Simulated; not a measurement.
# Cs3Cl6Sc, PBE: a self-consistent calculation at fixed positions

Program: an electronic-structure code (development build), plane waves with its own PAW datasets. The cell is strained, with displaced atoms. It was generated, and needn't be a real material.

## Input

Lengths are in Å, energies in eV and positions fractional. Keys for the starting density, mixing and convergence are left out.

```yaml
crystal:
  lattice:
    - [0.076185, 5.563899, 5.7345]
    - [5.552613, 0.047228, 5.763457]
    - [5.545429, 5.585672, 0.054412]
  atoms:
    - { symbol: Cs, position: [0.251436, 0.240418, 0.249155] }
    - { symbol: Cs, position: [0.748639, 0.767017, 0.739068] }
    - { symbol: Cs, position: [0.494931, 0.504124, 0.505959] }
    - { symbol: Cl, position: [0.251308, 0.756488, 0.76447] }
    - { symbol: Cl, position: [0.772219, 0.237585, 0.750468] }
    - { symbol: Cl, position: [0.75632, 0.243597, 0.237807] }
    - { symbol: Cl, position: [0.238356, 0.771349, 0.228535] }
    - { symbol: Cl, position: [0.750127, 0.764599, 0.254213] }
    - { symbol: Cl, position: [0.237938, 0.247135, 0.765861] }
    - { symbol: Sc, position: [0.000215, 0.99977, 0.002226] }
kpoints:
  mp_grid: { grid: [3, 3, 3], shift: [0.0, 0.5, 0.5] }
magnetization:
  spin_polarized: false
scf:
  occupations: { method: gaussian, width: 0.0208 }
  lower_state_search: "off"
hamiltonian:
  pseudopotentials: { kind: paw }
  xc: pbe
total_charge: -1
basis:
  ecutwfc: 420
```

## Result

- Free energy: -25638.1248 eV per cell, -2563.8125 eV per atom (its zero depends on the PAW datasets)
- Energy extrapolated to zero smearing: -25638.1217 eV per cell
- Valence electrons: 81
- k-points at the start of the run: 14
- Spin: not polarised

Electrons near each atom are the smooth valence density's integral over a sphere (radii in Å: Cs 1.40, Cl 1.28, Sc 1.40). The spheres may overlap, only waves up to 11 Å⁻¹ are summed, and the values aren't ionic charges.

| Atom | Electrons |
|---|---|
| Cs 1 | 6.68 |
| Cs 2 | 6.68 |
| Cs 3 | 6.87 |
| Cl 4 | 6.27 |
| Cl 5 | 6.26 |
| Cl 6 | 6.26 |
| Cl 7 | 6.26 |
| Cl 8 | 6.24 |
| Cl 9 | 6.24 |
| Sc 10 | 9.48 |

Long-wave Fourier components of the smooth valence density, as its integral over the cell times exp(-iG·r), in electrons:

| h k l | d, Å | Re | Im |
|---|---|---|---|
| 1 1 1 | 6.526 | 4.79 | -0.01 |
| 0 1 0 | 6.452 | 6.10 | 0.09 |
| 0 0 1 | 6.443 | 4.38 | 0.13 |
| 1 0 0 | 6.408 | 4.33 | -0.26 |
| 1 1 0 | 5.721 | 14.8 | -0.69 |
| 1 0 1 | 5.551 | 14.9 | -1.68 |
| 0 1 1 | 5.510 | 14.7 | -1.32 |
| 1 2 1 | 3.998 | 12.1 | 0.59 |
| 2 1 1 | 3.993 | 12.1 | -0.01 |
| 0 1 -1 | 3.975 | 12.0 | 0.33 |
| 1 0 -1 | 3.940 | 11.8 | -1.69 |
| 1 1 2 | 3.935 | 12.0 | -1.59 |
| 1 -1 0 | 3.886 | 11.8 | 1.43 |
| 2 2 1 | 3.451 | 4.49 | -0.03 |

This state isn't known to be the ground state.
